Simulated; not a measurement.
# Ir2Br6, a composed functional: a self-consistent calculation at fixed positions

Program: an electronic-structure code (development build), plane waves with its own PAW datasets. The cell is a known structure type with other elements put in, then strained and with its atoms displaced. It was generated, and needn't be a real material.

## Input

Lengths are in Å, energies in eV and positions fractional. Keys for the starting density, mixing and convergence are left out.

```yaml
crystal:
  lattice:
    - [6.353221, -0.285111, 0.036922]
    - [-3.423524, 5.646411, -0.073634]
    - [0.033345, -0.057537, 6.008304]
  atoms:
    - { symbol: Ir, position: [0.984409, 0.979275, 0.010466] }
    - { symbol: Ir, position: [0.966674, 0.981145, 0.498072] }
    - { symbol: Br, position: [0.288458, 0.316109, 0.233013] }
    - { symbol: Br, position: [0.016305, 0.323097, 0.7348] }
    - { symbol: Br, position: [0.699493, 0.00889, 0.23539] }
    - { symbol: Br, position: [0.653484, 0.680096, 0.773333] }
    - { symbol: Br, position: [0.000815, 0.678771, 0.260836] }
    - { symbol: Br, position: [0.309947, 0.030308, 0.739547] }
kpoints:
  mp_grid: { grid: [2, 2, 2], shift: [0, 0, 0] }
magnetization:
  spin_polarized: false
scf:
  occupations: { method: methfessel_paxton, width: 0.0202 }
hamiltonian:
  pseudopotentials: { kind: paw }
  xc: { exchange: pbesol, correlation: pbesol, exx: { coeff: 0.399 } }
basis:
  ecutwfc: 420
```

## Result

The hybrid ran on the mesh above. Its free energy and density were then corrected to a 4×4×3 mesh, by adding the change that a PBEsol run showed between the two meshes.

- Free energy: -40281.4288 eV per cell, -5035.1786 eV per atom (its zero depends on the PAW datasets)
- Valence electrons: 76
- k-points at the start of the run: 8
- Spin: not polarised

Electrons near each atom are the smooth valence density's integral over a sphere (radii in Å: Ir 1.40, Br 1.40). The spheres may overlap, only waves up to 11 Å⁻¹ are summed, and the values aren't ionic charges.

| Atom | Electrons |
|---|---|
| Ir 1 | 16.15 |
| Ir 2 | 15.99 |
| Br 3 | 6.23 |
| Br 4 | 6.08 |
| Br 5 | 6.34 |
| Br 6 | 6.23 |
| Br 7 | 6.10 |
| Br 8 | 6.18 |

Long-wave Fourier components of the smooth valence density, as the integral over the cell of the density times exp(-iG·r), in electrons:

| h k l | d, Å | Re | Im |
|---|---|---|---|
| 0 0 1 | 6.007 | 0.60 | -1.14 |
| 1 -1 0 | 5.711 | 32.2 | 2.57 |
| 0 1 0 | 5.487 | 29.6 | 2.19 |
| 1 0 0 | 5.285 | 30.3 | 3.05 |
| 1 -1 1 | 4.179 | 1.66 | -0.69 |
| 1 -1 -1 | 4.101 | 0.89 | -0.97 |
| 0 1 -1 | 4.090 | -0.70 | 1.57 |
| 0 1 1 | 4.014 | 0.54 | -0.70 |
| 1 0 -1 | 3.969 | -1.85 | 1.96 |
| 1 0 1 | 3.966 | -0.05 | -3.20 |
| 1 -2 0 | 3.298 | 13.1 | -2.46 |
| 2 -1 0 | 3.167 | 10.9 | 2.83 |
| 1 1 0 | 3.051 | 10.6 | 5.14 |
| 0 0 2 | 3.004 | 2.83 | -1.94 |

This state isn't known to be the ground state.
